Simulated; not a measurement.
# Fe8, PBE: a self-consistent calculation at fixed positions

Program: an electronic-structure code (development build), plane waves with its own PAW datasets. The cell is strained, with displaced atoms. It was generated, and needn't be a real material.

## Input

Lengths are in Å, energies in eV and positions fractional. Keys for the starting density, mixing and convergence are left out.

```yaml
crystal:
  lattice:
    - [1.894725, 3.930957, 5.564655]
    - [3.767094, 0.130359, -0.079454]
    - [2.053633, 3.759419, -1.793495]
  atoms:
    - { symbol: Fe, position: [0.994027, 0.011641, 0.979944] }
    - { symbol: Fe, position: [0.516851, 0.010829, 0.525316] }
    - { symbol: Fe, position: [0.722138, 0.519539, 0.222865] }
    - { symbol: Fe, position: [0.14111, 0.23999, 0.344638] }
    - { symbol: Fe, position: [0.233046, 0.536405, 0.756322] }
    - { symbol: Fe, position: [0.358936, 0.723903, 0.166971] }
    - { symbol: Fe, position: [0.650536, 0.227669, 0.891826] }
    - { symbol: Fe, position: [0.892504, 0.708706, 0.618162] }
kpoints:
  mp_grid: { grid: [3, 6, 5], shift: [0.5, 0.5, 0.0] }
magnetization:
  spin_polarized: false
scf:
  occupations: { method: methfessel_paxton, width: 0.124 }
  lower_state_search: "off"
hamiltonian:
  pseudopotentials: { kind: paw }
  xc: pbe
basis:
  ecutwfc: 420
```

## Result

- Free energy: -35838.7895 eV per cell, -4479.8487 eV per atom (its zero depends on the PAW datasets)
- Energy extrapolated to zero smearing: -35838.7893 eV per cell
- Valence electrons: 128
- k-points at the start of the run: 45
- Spin: not polarised

Electrons near each atom are the smooth valence density's integral over a sphere (radii in Å: Fe 1.40). The spheres may overlap, only waves up to 11 Å⁻¹ are summed, and the values aren't ionic charges.

| Atom | Electrons |
|---|---|
| Fe 1 | 15.79 |
| Fe 2 | 15.64 |
| Fe 3 | 15.76 |
| Fe 4 | 15.79 |
| Fe 5 | 15.77 |
| Fe 6 | 15.72 |
| Fe 7 | 15.76 |
| Fe 8 | 15.74 |

Long-wave Fourier components of the smooth valence density, as its integral over the cell times exp(-iG·r), in electrons:

| h k l | d, Å | Re | Im |
|---|---|---|---|
| 1 0 0 | 6.721 | 1.96 | 0.30 |
| 0 0 1 | 4.027 | 2.54 | -1.22 |
| 1 0 1 | 3.727 | -0.69 | 9.08 |
| 1 1 1 | 3.455 | 1.79 | -3.67 |
| 2 0 0 | 3.360 | -5.38 | -8.07 |
| 0 1 1 | 3.353 | -1.34 | -1.40 |
| 0 1 0 | 3.264 | -2.27 | 2.06 |
| 1 0 -1 | 3.233 | 6.61 | -1.84 |
| 1 1 0 | 3.154 | 2.81 | 2.85 |
| 2 1 1 | 2.853 | 3.44 | 9.78 |
| 2 0 1 | 2.811 | -7.67 | 3.46 |
| 1 -1 0 | 2.757 | -4.03 | 0.96 |
| 1 -1 -1 | 2.688 | 1.06 | 14.4 |
| 2 1 0 | 2.569 | 0.28 | -1.50 |

This state isn't known to be the ground state.
